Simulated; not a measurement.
# Tl4Si4, a composed functional: a self-consistent calculation at fixed positions

Program: an electronic-structure code (development build), plane waves with its own PAW datasets. The cell is a known structure type with other elements put in, at an estimated volume. It was generated, and needn't be a real material.

## Input

Lengths are in Å, energies in eV and positions fractional. Keys for the starting density, mixing and convergence are left out.

```yaml
crystal:
  lattice:
    - [2.048242, 3.547659, 0.0]
    - [-2.048242, 3.547659, 0.0]
    - [0.0, 0.0, 13.382853]
  atoms:
    - { symbol: Tl, position: [0.0, 0.0, 0.0] }
    - { symbol: Tl, position: [0.0, 0.0, 0.5] }
    - { symbol: Tl, position: [0.33333, 0.33334, 0.25] }
    - { symbol: Tl, position: [0.66666, 0.66667, 0.75] }
    - { symbol: Si, position: [0.0, 0.0, 0.1875] }
    - { symbol: Si, position: [0.0, 0.0, 0.6875] }
    - { symbol: Si, position: [0.33333, 0.33334, 0.4375] }
    - { symbol: Si, position: [0.66666, 0.66667, 0.9375] }
kpoints:
  mp_grid: { grid: [3, 3, 1], shift: [0, 0, 0] }
magnetization:
  spin_polarized: false
scf:
  occupations: { method: cold, width: 0.164 }
hamiltonian:
  pseudopotentials: { kind: paw }
  xc:
    exchange: pbe
    correlation: pbe
    exx: { coeff: 0.106, omega: 0.193 }
basis:
  ecutwfc: 420
```

## Result

The hybrid ran on the mesh above. Its free energy and density were then corrected to a 5×5×2 mesh, by adding the change that a PBE run showed between the two meshes.

- Free energy: -48319.4531 eV per cell, -6039.9316 eV per atom (its zero depends on the PAW datasets)
- Valence electrons: 68
- k-points at the start of the run: 3
- Spin: not polarised

Electrons near each atom are the smooth valence density's integral over a sphere (radii in Å: Tl 1.40, Si 1.40). The spheres may overlap, only waves up to 11 Å⁻¹ are summed, and the values aren't ionic charges.

| Atom | Electrons |
|---|---|
| Tl 1 | 11.62 |
| Tl 2 | 11.62 |
| Tl 3 | 11.62 |
| Tl 4 | 11.62 |
| Si 5 | 3.43 |
| Si 6 | 3.43 |
| Si 7 | 3.42 |
| Si 8 | 3.42 |

Long-wave Fourier components of the smooth valence density, as its integral over the cell times exp(-iG·r), in electrons:

| h k l | d, Å | Re | Im |
|---|---|---|---|
| 0 1 0 | 3.548 | 9.68 | 0.00 |
| 1 0 0 | 3.548 | 9.68 | 0.00 |
| 1 1 0 | 3.548 | 9.68 | 0.00 |
| 0 1 1 | 3.429 | -14.6 | 2.34 |
| 0 1 -1 | 3.429 | 14.6 | 2.34 |
| 1 0 1 | 3.429 | -14.6 | 2.34 |
| 1 0 -1 | 3.429 | 14.6 | 2.34 |
| 1 1 1 | 3.429 | 14.6 | -2.34 |
| 1 1 -1 | 3.429 | -14.6 | -2.34 |
| 0 0 4 | 3.346 | 30.8 | 5.53 |
| 0 1 2 | 3.134 | 19.1 | -2.50 |
| 0 1 -2 | 3.134 | 19.1 | 2.50 |
| 1 0 2 | 3.134 | 19.1 | -2.50 |
| 1 0 -2 | 3.134 | 19.1 | 2.50 |

This state isn't known to be the ground state.
